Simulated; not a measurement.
# W3Li3Pb3, r2SCAN: a self-consistent calculation at fixed positions

Program: an electronic-structure code (development build), plane waves with its own PAW datasets. The cell is a known structure type with other elements put in, at an estimated volume. It was generated, and needn't be a real material.

## Input

Lengths are in Å, energies in eV and positions fractional. Keys for the starting density, mixing and convergence are left out.

```yaml
crystal:
  lattice:
    - [2.311168, 4.003057, 0.0]
    - [-2.311168, 4.003057, 0.0]
    - [0.0, 0.0, 10.297886]
  atoms:
    - { symbol: W, position: [0.0, 0.0, 0.3342] }
    - { symbol: W, position: [0.0, 0.0, 0.6658] }
    - { symbol: W, position: [0.0, 0.0, 0.0] }
    - { symbol: Li, position: [0.6667, 0.6666, 0.208] }
    - { symbol: Li, position: [0.6666, 0.6667, 0.792] }
    - { symbol: Li, position: [0.3333, 0.3334, 0.5] }
    - { symbol: Pb, position: [0.3333, 0.3334, 0.1533] }
    - { symbol: Pb, position: [0.3334, 0.3333, 0.8467] }
    - { symbol: Pb, position: [0.6667, 0.6666, 0.5] }
kpoints:
  mp_grid: { grid: [5, 5, 2], shift: [0.0, 0.0, 0.0] }
magnetization:
  spin_polarized: false
scf:
  occupations: { method: fermi_dirac, width: 0.0367 }
  lower_state_search: "off"
hamiltonian:
  pseudopotentials: { kind: paw }
  xc: r2scan
basis:
  ecutwfc: 500
```

## Result

- Free energy: -67560.0386 eV per cell, -7506.6710 eV per atom (its zero depends on the PAW datasets)
- Energy extrapolated to zero smearing: -67560.0137 eV per cell
- Valence electrons: 93
- k-points at the start of the run: 26
- Spin: not polarised

Electrons near each atom are the smooth valence density's integral over a sphere (radii in Å: W 1.40, Li 1.40, Pb 1.40). The spheres may overlap, only waves up to 11 Å⁻¹ are summed, and the values aren't ionic charges.

| Atom | Electrons |
|---|---|
| W 1 | 11.96 |
| W 2 | 11.96 |
| W 3 | 11.96 |
| Li 4 | 2.86 |
| Li 5 | 2.86 |
| Li 6 | 2.84 |
| Pb 7 | 12.11 |
| Pb 8 | 12.11 |
| Pb 9 | 12.13 |

Long-wave Fourier components of the smooth valence density, as its integral over the cell times exp(-iG·r), in electrons:

| h k l | d, Å | Re | Im |
|---|---|---|---|
| 0 0 1 | 10.298 | 0.37 | 0.00 |
| 0 0 2 | 5.149 | 1.80 | 0.00 |
| 0 1 0 | 4.003 | 10.8 | -6.40 |
| 1 0 0 | 4.003 | 10.8 | -6.40 |
| 1 1 0 | 4.003 | 10.8 | 6.40 |
| 0 1 1 | 3.731 | -0.22 | -14.1 |
| 0 1 -1 | 3.731 | -0.22 | -14.1 |
| 1 0 1 | 3.731 | -0.23 | -14.1 |
| 1 0 -1 | 3.731 | -0.22 | -14.1 |
| 1 1 1 | 3.731 | -0.22 | 14.1 |
| 1 1 -1 | 3.731 | -0.22 | 14.1 |
| 0 0 3 | 3.433 | -4.79 | 0.00 |
| 0 1 2 | 3.160 | -0.33 | 7.06 |
| 0 1 -2 | 3.160 | -0.33 | 7.05 |

This state isn't known to be the ground state.
